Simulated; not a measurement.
# CsHgF3, BLYP: a self-consistent calculation at fixed positions

Program: an electronic-structure code (development build), plane waves with its own PAW datasets. The cell is strained, with displaced atoms. It was generated, and needn't be a real material.

## Input

Lengths are in Å, energies in eV and positions fractional. Keys for the starting density, mixing and convergence are left out.

```yaml
crystal:
  lattice:
    - [4.442687, -0.008225, 0.004929]
    - [-0.008225, 4.460442, 0.00089]
    - [0.004929, 0.00089, 4.437359]
  atoms:
    - { symbol: Cs, position: [0.007018, 0.992593, 0.989604] }
    - { symbol: Hg, position: [0.427993, 0.490736, 0.494967] }
    - { symbol: F, position: [0.060012, 0.482599, 0.377194] }
    - { symbol: F, position: [0.515165, 0.999121, 0.457737] }
    - { symbol: F, position: [0.55813, 0.49874, 0.992699] }
kpoints:
  mp_grid: { grid: [4, 4, 4], shift: [0.0, 0.0, 0.0] }
magnetization:
  spin_polarized: false
scf:
  occupations: { method: fermi_dirac }
  lower_state_search: "off"
hamiltonian:
  pseudopotentials: { kind: paw }
  xc: blyp
basis:
  ecutwfc: 420
```

## Result

- Free energy: -21961.3692 eV per cell, -4392.2738 eV per atom (its zero depends on the PAW datasets)
- Energy extrapolated to zero smearing: -21961.3691 eV per cell
- Valence electrons: 50
- k-points at the start of the run: 36
- Spin: not polarised

Electrons near each atom are the smooth valence density's integral over a sphere (radii in Å: Cs 1.40, Hg 1.40, F 0.96). The spheres may overlap, only waves up to 11 Å⁻¹ are summed, and the values aren't ionic charges.

| Atom | Electrons |
|---|---|
| Cs 1 | 6.72 |
| Hg 2 | 19.19 |
| F 3 | 6.94 |
| F 4 | 6.69 |
| F 5 | 6.68 |

Long-wave Fourier components of the smooth valence density, as the integral over the cell of the density times exp(-iG·r), in electrons:

| h k l | d, Å | Re | Im |
|---|---|---|---|
| 0 1 0 | 4.460 | -16.7 | -1.37 |
| 1 0 0 | 4.443 | -15.3 | -6.54 |
| 0 0 1 | 4.437 | -14.7 | -5.93 |
| 1 -1 0 | 3.154 | 9.91 | 5.82 |
| 0 1 1 | 3.146 | 8.61 | 4.04 |
| 0 1 -1 | 3.145 | 9.51 | -1.51 |
| 1 0 1 | 3.143 | 9.81 | 6.64 |
| 1 1 0 | 3.142 | 8.80 | 6.33 |
| 1 0 -1 | 3.136 | 12.8 | 10.3 |
| 1 -1 1 | 2.572 | 6.63 | -3.90 |
| 1 -1 -1 | 2.569 | 2.72 | -12.8 |
| 1 1 1 | 2.566 | 6.78 | -3.67 |
| 1 1 -1 | 2.562 | 4.29 | -13.1 |
| 0 2 0 | 2.230 | 23.6 | 2.26 |

This state isn't known to be the ground state.
